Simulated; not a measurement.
# Ni4As4Au4, r2SCAN: a self-consistent calculation at fixed positions

Program: an electronic-structure code (development build), plane waves with its own PAW datasets. The cell is a known structure type with other elements put in, at an estimated volume. It was generated, and needn't be a real material.

## Input

Lengths are in Å, energies in eV and positions fractional. Keys for the starting density, mixing and convergence are left out.

```yaml
crystal:
  lattice:
    - [5.54615, 0.0, 0.0]
    - [0.0, 5.54615, 0.0]
    - [0.0, 0.0, 5.54615]
  atoms:
    - { symbol: Ni, position: [0.0001, 0.0001, 0.0001] }
    - { symbol: Ni, position: [0.4999, 0.9999, 0.5001] }
    - { symbol: Ni, position: [0.5001, 0.4999, 0.9999] }
    - { symbol: Ni, position: [0.9999, 0.5001, 0.4999] }
    - { symbol: As, position: [0.6208, 0.6208, 0.6208] }
    - { symbol: As, position: [0.8792, 0.3792, 0.1208] }
    - { symbol: As, position: [0.1208, 0.8792, 0.3792] }
    - { symbol: As, position: [0.3792, 0.1208, 0.8792] }
    - { symbol: Au, position: [0.3789, 0.3789, 0.3789] }
    - { symbol: Au, position: [0.1211, 0.6211, 0.8789] }
    - { symbol: Au, position: [0.8789, 0.1211, 0.6211] }
    - { symbol: Au, position: [0.6211, 0.8789, 0.1211] }
kpoints:
  mp_grid: { grid: [3, 3, 3], shift: [0.5, 0.5, 0.5] }
magnetization:
  spin_polarized: false
scf:
  occupations: { method: cold, width: 0.0873 }
  lower_state_search: "off"
hamiltonian:
  pseudopotentials: { kind: paw }
  xc: r2scan
basis:
  ecutwfc: 500
```

## Result

- Free energy: -95487.5132 eV per cell, -7957.2928 eV per atom (its zero depends on the PAW datasets)
- Energy extrapolated to zero smearing: -95487.5071 eV per cell
- Valence electrons: 208
- k-points at the start of the run: 4
- Spin: not polarised

Electrons near each atom are the smooth valence density's integral over a sphere (radii in Å: Ni 1.38, As 1.40, Au 1.40). The spheres may overlap, only waves up to 11 Å⁻¹ are summed, and the values aren't ionic charges.

| Atom | Electrons |
|---|---|
| Ni 1 | 18.59 |
| Ni 2 | 18.59 |
| Ni 3 | 18.59 |
| Ni 4 | 18.59 |
| As 5 | 14.46 |
| As 6 | 14.46 |
| As 7 | 14.46 |
| As 8 | 14.46 |
| Au 9 | 18.31 |
| Au 10 | 18.31 |
| Au 11 | 18.31 |
| Au 12 | 18.31 |

Long-wave Fourier components of the smooth valence density, as its integral over the cell times exp(-iG·r), in electrons:

| h k l | d, Å | Re | Im |
|---|---|---|---|
| 0 1 1 | 3.922 | 0.00 | 4.96 |
| 0 1 -1 | 3.922 | 0.00 | 4.96 |
| 1 0 1 | 3.922 | 0.00 | 4.96 |
| 1 0 -1 | 3.922 | 0.00 | -4.96 |
| 1 1 0 | 3.922 | 0.00 | 4.96 |
| 1 -1 0 | 3.922 | 0.00 | 4.96 |
| 1 1 1 | 3.202 | 21.6 | 2.53 |
| 1 1 -1 | 3.202 | 21.6 | -2.53 |
| 1 -1 1 | 3.202 | 21.6 | -2.53 |
| 1 -1 -1 | 3.202 | 21.6 | 2.53 |
| 0 0 2 | 2.773 | 56.8 | 0.00 |
| 0 2 0 | 2.773 | 56.8 | 0.00 |
| 2 0 0 | 2.773 | 56.8 | 0.00 |
| 0 1 2 | 2.480 | 0.00 | -2.80 |

This state isn't known to be the ground state.
